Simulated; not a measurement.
# O2HgK2, r2SCAN: a self-consistent calculation at fixed positions

Program: an electronic-structure code (development build), plane waves with its own PAW datasets. The cell is a known structure type with other elements put in, at an estimated volume. It was generated, and needn't be a real material.

## Input

Lengths are in Å, energies in eV and positions fractional. Keys for the starting density, mixing and convergence are left out.

```yaml
crystal:
  lattice:
    - [0.0, 4.135537, 0.0]
    - [4.135537, 0.0, 0.0]
    - [2.067768, 2.067768, -6.897315]
  atoms:
    - { symbol: O, position: [0.136, 0.136, 0.728] }
    - { symbol: O, position: [0.864, 0.864, 0.272] }
    - { symbol: Hg, position: [0.0, 0.0, 0.0] }
    - { symbol: K, position: [0.343, 0.343, 0.314] }
    - { symbol: K, position: [0.657, 0.657, 0.686] }
kpoints:
  mp_grid: { grid: [5, 5, 3], shift: [0.5, 0.5, 0.0] }
magnetization:
  spin_polarized: false
scf:
  occupations: { method: gaussian, width: 0.1005 }
  lower_state_search: "off"
hamiltonian:
  pseudopotentials: { kind: paw }
  xc: r2scan
basis:
  ecutwfc: 500
```

## Result

- Free energy: -18050.3157 eV per cell, -3610.0631 eV per atom (its zero depends on the PAW datasets)
- Energy extrapolated to zero smearing: -18050.3157 eV per cell
- Valence electrons: 50
- k-points at the start of the run: 24
- Spin: not polarised

Electrons near each atom are the smooth valence density's integral over a sphere (radii in Å: O 0.95, Hg 1.40, K 1.40). The spheres may overlap, only waves up to 11 Å⁻¹ are summed, and the values aren't ionic charges.

| Atom | Electrons |
|---|---|
| O 1 | 5.66 |
| O 2 | 5.66 |
| Hg 3 | 19.19 |
| K 4 | 7.83 |
| K 5 | 7.83 |

Long-wave Fourier components of the smooth valence density, as its integral over the cell times exp(-iG·r), in electrons:

| h k l | d, Å | Re | Im |
|---|---|---|---|
| 0 0 1 | 6.897 | 10.2 | 0.00 |
| 0 1 0 | 3.961 | 15.1 | 0.00 |
| 1 0 0 | 3.961 | 15.1 | 0.00 |
| 0 1 1 | 3.961 | 15.1 | 0.00 |
| 1 0 1 | 3.961 | 15.1 | 0.00 |
| 0 0 2 | 3.449 | -3.82 | 0.00 |
| 0 1 2 | 3.075 | 15.1 | 0.00 |
| 0 1 -1 | 3.075 | 15.1 | 0.00 |
| 1 0 2 | 3.075 | 15.1 | 0.00 |
| 1 0 -1 | 3.075 | 15.1 | 0.00 |
| 1 1 1 | 2.924 | 30.9 | 0.00 |
| 1 -1 0 | 2.924 | 30.9 | 0.00 |
| 1 1 0 | 2.692 | 6.51 | 0.00 |
| 1 1 2 | 2.692 | 6.51 | 0.00 |

This state isn't known to be the ground state.
